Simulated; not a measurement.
# LaPt5, PBEsol: a self-consistent calculation at fixed positions

Program: an electronic-structure code (development build), plane waves with its own PAW datasets. The cell is a known structure type with other elements put in, at an estimated volume. It was generated, and needn't be a real material.

## Input

Lengths are in Å, energies in eV and positions fractional. Keys for the starting density, mixing and convergence are left out.

```yaml
crystal:
  lattice:
    - [2.629465, 4.554363, 0.0]
    - [-2.629465, 4.554363, 0.0]
    - [0.0, 0.0, 4.248394]
  atoms:
    - { symbol: La, position: [0.0, 0.0, 0.0] }
    - { symbol: Pt, position: [0.3333, 0.3334, 0.0] }
    - { symbol: Pt, position: [0.6666, 0.6667, 0.0] }
    - { symbol: Pt, position: [0.5, 0.5, 0.5] }
    - { symbol: Pt, position: [0.5, 0.0, 0.5] }
    - { symbol: Pt, position: [0.0, 0.5, 0.5] }
kpoints:
  mp_grid: { grid: [4, 4, 4], shift: [0.0, 0.0, 0.5] }
magnetization:
  spin_polarized: false
scf:
  occupations: { method: fermi_dirac, width: 0.0838 }
  lower_state_search: "off"
hamiltonian:
  pseudopotentials: { kind: paw }
  xc: pbesol
basis:
  ecutwfc: 420
```

## Result

- Free energy: -68084.4813 eV per cell, -11347.4136 eV per atom (its zero depends on the PAW datasets)
- Energy extrapolated to zero smearing: -68084.4532 eV per cell
- Valence electrons: 101
- k-points at the start of the run: 14
- Spin: not polarised

Electrons near each atom are the smooth valence density's integral over a sphere (radii in Å: La 1.40, Pt 1.40). The spheres may overlap, only waves up to 11 Å⁻¹ are summed, and the values aren't ionic charges.

| Atom | Electrons |
|---|---|
| La 1 | 8.27 |
| Pt 2 | 17.35 |
| Pt 3 | 17.35 |
| Pt 4 | 17.37 |
| Pt 5 | 17.37 |
| Pt 6 | 17.37 |

Long-wave Fourier components of the smooth valence density, as its integral over the cell times exp(-iG·r), in electrons:

| h k l | d, Å | Re | Im |
|---|---|---|---|
| 0 1 0 | 4.554 | -21.8 | 0.00 |
| 1 0 0 | 4.554 | -21.8 | 0.00 |
| 1 1 0 | 4.554 | -21.7 | 0.00 |
| 0 0 1 | 4.248 | -7.34 | 0.00 |
| 0 1 1 | 3.107 | 4.22 | 0.00 |
| 0 1 -1 | 3.107 | 4.22 | 0.00 |
| 1 0 1 | 3.107 | 4.22 | 0.00 |
| 1 0 -1 | 3.107 | 4.22 | 0.00 |
| 1 1 1 | 3.107 | 4.22 | 0.00 |
| 1 1 -1 | 3.107 | 4.22 | 0.00 |
| 1 -1 0 | 2.630 | 12.3 | 0.01 |
| 1 2 0 | 2.630 | 12.3 | -0.01 |
| 2 1 0 | 2.630 | 12.3 | 0.01 |
| 0 2 0 | 2.277 | 17.7 | 0.00 |

This state isn't known to be the ground state.
